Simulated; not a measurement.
# Re2Co4, a composed functional: a self-consistent calculation at fixed positions

Program: an electronic-structure code (development build), plane waves with its own PAW datasets. The cell is a known structure type with other elements put in, at an estimated volume. It was generated, and needn't be a real material.

## Input

Lengths are in Å, energies in eV and positions fractional. Keys for the starting density, mixing and convergence are left out.

```yaml
crystal:
  lattice:
    - [0.0, 3.279754, 3.279754]
    - [3.279754, 0.0, 3.279754]
    - [3.279754, 3.279754, 0.0]
  atoms:
    - { symbol: Re, position: [0.0, 0.0, 0.0] }
    - { symbol: Re, position: [0.25, 0.25, 0.25] }
    - { symbol: Co, position: [0.625, 0.625, 0.625] }
    - { symbol: Co, position: [0.125, 0.625, 0.625] }
    - { symbol: Co, position: [0.625, 0.625, 0.125] }
    - { symbol: Co, position: [0.625, 0.125, 0.625] }
kpoints:
  mp_grid: { grid: [3, 3, 3], shift: [0, 0, 0] }
magnetization:
  spin_polarized: false
scf:
  occupations: { method: fermi_dirac }
hamiltonian:
  pseudopotentials: { kind: paw }
  xc: { preset: r2scan0, exx: 0.242 }
basis:
  ecutwfc: 500
```

## Result

The hybrid ran on the mesh above. Its free energy and density were then corrected to a 5×5×5 mesh, by adding the change that an r2SCAN run showed between the two meshes.

- Free energy: -42263.0164 eV per cell, -7043.8361 eV per atom (its zero depends on the PAW datasets)
- Valence electrons: 98
- k-points at the start of the run: 4
- Spin: not polarised

Electrons near each atom are the smooth valence density's integral over a sphere (radii in Å: Re 1.40, Co 1.39). The spheres may overlap, only waves up to 11 Å⁻¹ are summed, and the values aren't ionic charges.

| Atom | Electrons |
|---|---|
| Re 1 | 13.52 |
| Re 2 | 13.52 |
| Co 3 | 17.44 |
| Co 4 | 17.44 |
| Co 5 | 17.44 |
| Co 6 | 17.44 |

Long-wave Fourier components of the smooth valence density, as its integral over the cell times exp(-iG·r), in electrons:

| h k l | d, Å | Re | Im |
|---|---|---|---|
| 0 0 1 | 3.787 | -9.72 | 9.72 |
| 0 1 0 | 3.787 | -9.72 | 9.72 |
| 1 0 0 | 3.787 | -9.72 | 9.72 |
| 1 1 1 | 3.787 | -9.72 | -9.72 |
| 0 1 -1 | 2.319 | 11.5 | 0.00 |
| 1 0 -1 | 2.319 | 11.5 | 0.00 |
| 1 1 2 | 2.319 | 11.5 | 0.00 |
| 1 -1 0 | 2.319 | 11.5 | 0.00 |
| 1 2 1 | 2.319 | 11.5 | 0.00 |
| 2 1 1 | 2.319 | 11.5 | 0.00 |
| 0 1 2 | 1.978 | 17.7 | 17.7 |
| 0 2 1 | 1.978 | 17.7 | 17.7 |
| 1 0 2 | 1.978 | 17.7 | 17.7 |
| 1 1 -1 | 1.978 | 17.7 | -17.7 |

This state isn't known to be the ground state.
